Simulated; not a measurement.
# CdRb2Se2O6, r2SCAN: a self-consistent calculation at fixed positions

Program: an electronic-structure code (development build), plane waves with its own PAW datasets. The cell is a known structure type with other elements put in, at an estimated volume, with no exact symmetry. It was generated, and needn't be a real material.

## Input

Lengths are in Å, energies in eV and positions fractional. Keys for the starting density, mixing and convergence are left out.

```yaml
crystal:
  lattice:
    - [5.69454915, 0.01865947, 0.10759169]
    - [-2.8311152, 4.89676663, -0.11642487]
    - [-2.71921869, 1.5435838, 6.46227314]
  atoms:
    - { symbol: Cd, position: [0.997575, 0.992784, 0.004073] }
    - { symbol: Rb, position: [0.81482, 0.189035, 0.417013] }
    - { symbol: Rb, position: [0.200212, 0.806876, 0.586782] }
    - { symbol: Se, position: [0.622426, 0.360089, 0.884525] }
    - { symbol: Se, position: [0.381779, 0.640029, 0.127802] }
    - { symbol: O, position: [0.759379, 0.250935, 0.777665] }
    - { symbol: O, position: [0.734907, 0.692888, 0.767834] }
    - { symbol: O, position: [0.283336, 0.25238, 0.776901] }
    - { symbol: O, position: [0.277155, 0.749494, 0.2326] }
    - { symbol: O, position: [0.715809, 0.74346, 0.222449] }
    - { symbol: O, position: [0.266959, 0.29382, 0.232117] }
kpoints:
  mp_grid: { grid: [4, 4, 3], shift: [0.0, 0.0, 0.0] }
magnetization:
  spin_polarized: false
scf:
  occupations: { method: fermi_dirac }
  lower_state_search: "off"
hamiltonian:
  pseudopotentials: { kind: paw }
  xc: r2scan
basis:
  ecutwfc: 500
```

## Result

- Free energy: -29190.8838 eV per cell, -2653.7167 eV per atom (its zero depends on the PAW datasets)
- Energy extrapolated to zero smearing: -29190.8838 eV per cell
- Valence electrons: 106
- k-points at the start of the run: 26
- Spin: not polarised

Electrons near each atom are the smooth valence density's integral over a sphere (radii in Å: Cd 1.40, Rb 1.40, Se 1.40, O 0.95). The spheres may overlap, only waves up to 11 Å⁻¹ are summed, and the values aren't ionic charges.

| Atom | Electrons |
|---|---|
| Cd 1 | 18.62 |
| Rb 2 | 7.47 |
| Rb 3 | 7.47 |
| Se 4 | 17.24 |
| Se 5 | 17.95 |
| O 6 | 5.80 |
| O 7 | 5.83 |
| O 8 | 5.81 |
| O 9 | 6.02 |
| O 10 | 5.87 |
| O 11 | 5.79 |

Long-wave Fourier components of the smooth valence density, as its integral over the cell times exp(-iG·r), in electrons:

| h k l | d, Å | Re | Im |
|---|---|---|---|
| 0 0 1 | 6.532 | 30.9 | -1.14 |
| 1 0 0 | 4.811 | -2.02 | 0.35 |
| 0 1 0 | 4.787 | 0.70 | 0.65 |
| 1 -1 -1 | 4.710 | -2.34 | -0.44 |
| 1 -1 0 | 4.470 | 15.9 | 0.69 |
| 1 0 -1 | 4.375 | 15.7 | 0.00 |
| 0 1 1 | 4.342 | 19.0 | -0.39 |
| 1 0 1 | 3.513 | -17.0 | 2.47 |
| 0 1 -1 | 3.511 | -17.1 | 0.19 |
| 1 -1 -2 | 3.391 | -16.1 | -1.05 |
| 0 0 2 | 3.266 | -7.50 | -0.36 |
| 1 -1 1 | 3.132 | 41.6 | -2.15 |
| 1 0 -2 | 3.041 | 40.4 | 1.39 |
| 0 1 2 | 3.024 | 44.0 | -1.45 |

This state isn't known to be the ground state.
